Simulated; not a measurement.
# SbCl6Rb2, a composed functional: a self-consistent calculation at fixed positions

Program: an electronic-structure code (development build), plane waves with its own PAW datasets. The cell is strained, with displaced atoms. It was generated, and needn't be a real material.

## Input

Lengths are in Å, energies in eV and positions fractional. Keys for the starting density, mixing and convergence are left out.

```yaml
crystal:
  lattice:
    - [0.0271, 5.28654, 5.106907]
    - [5.082227, 0.040663, 5.093344]
    - [5.13117, 5.32192, -0.008279]
  atoms:
    - { symbol: Sb, position: [0.042834, 0.991244, 0.984342] }
    - { symbol: Cl, position: [0.757658, 0.256768, 0.224382] }
    - { symbol: Cl, position: [0.234145, 0.726528, 0.268697] }
    - { symbol: Cl, position: [0.245968, 0.769917, 0.755908] }
    - { symbol: Cl, position: [0.780836, 0.24512, 0.780429] }
    - { symbol: Cl, position: [0.23058, 0.260179, 0.724392] }
    - { symbol: Cl, position: [0.735368, 0.756366, 0.244999] }
    - { symbol: Rb, position: [0.244115, 0.25541, 0.226414] }
    - { symbol: Rb, position: [0.732331, 0.749893, 0.713861] }
kpoints:
  mp_grid: { grid: [3, 3, 3], shift: [0.0, 0.0, 0.5] }
magnetization:
  spin_polarized: false
scf:
  occupations: { method: fermi_dirac }
  lower_state_search: "off"
hamiltonian:
  pseudopotentials: { kind: paw }
  xc: { exchange: b88, correlation: vwn5 }
basis:
  ecutwfc: 420
```

## Result

- Free energy: -19830.5768 eV per cell, -2203.3974 eV per atom (its zero depends on the PAW datasets)
- Energy extrapolated to zero smearing: -19830.5291 eV per cell
- Valence electrons: 75
- k-points at the start of the run: 14
- Spin: not polarised

Electrons near each atom are the smooth valence density's integral over a sphere (radii in Å: Sb 1.40, Cl 1.28, Rb 1.40). The spheres may overlap, only waves up to 11 Å⁻¹ are summed, and the values aren't ionic charges.

| Atom | Electrons |
|---|---|
| Sb 1 | 13.11 |
| Cl 2 | 6.22 |
| Cl 3 | 6.22 |
| Cl 4 | 6.31 |
| Cl 5 | 6.27 |
| Cl 6 | 6.28 |
| Cl 7 | 6.19 |
| Rb 8 | 7.44 |
| Rb 9 | 7.45 |

Long-wave Fourier components of the smooth valence density, as its integral over the cell times exp(-iG·r), in electrons:

| h k l | d, Å | Re | Im |
|---|---|---|---|
| 0 0 1 | 5.992 | 12.8 | 0.86 |
| 1 1 1 | 5.978 | 18.6 | -1.32 |
| 1 0 0 | 5.938 | 13.9 | -3.15 |
| 0 1 0 | 5.917 | 11.9 | 0.58 |
| 1 0 1 | 5.284 | 10.5 | -0.39 |
| 1 1 0 | 5.104 | 9.44 | -4.50 |
| 0 1 1 | 5.093 | 10.1 | -0.41 |
| 1 1 2 | 3.694 | 10.9 | 8.37 |
| 2 1 1 | 3.673 | 11.2 | -1.95 |
| 0 1 -1 | 3.669 | 11.4 | -4.66 |
| 1 -1 0 | 3.640 | 10.8 | -0.31 |
| 1 0 -1 | 3.613 | 10.6 | -3.28 |
| 1 2 1 | 3.597 | 10.8 | 1.66 |
| 1 0 2 | 3.178 | 8.67 | 0.25 |

This state isn't known to be the ground state.
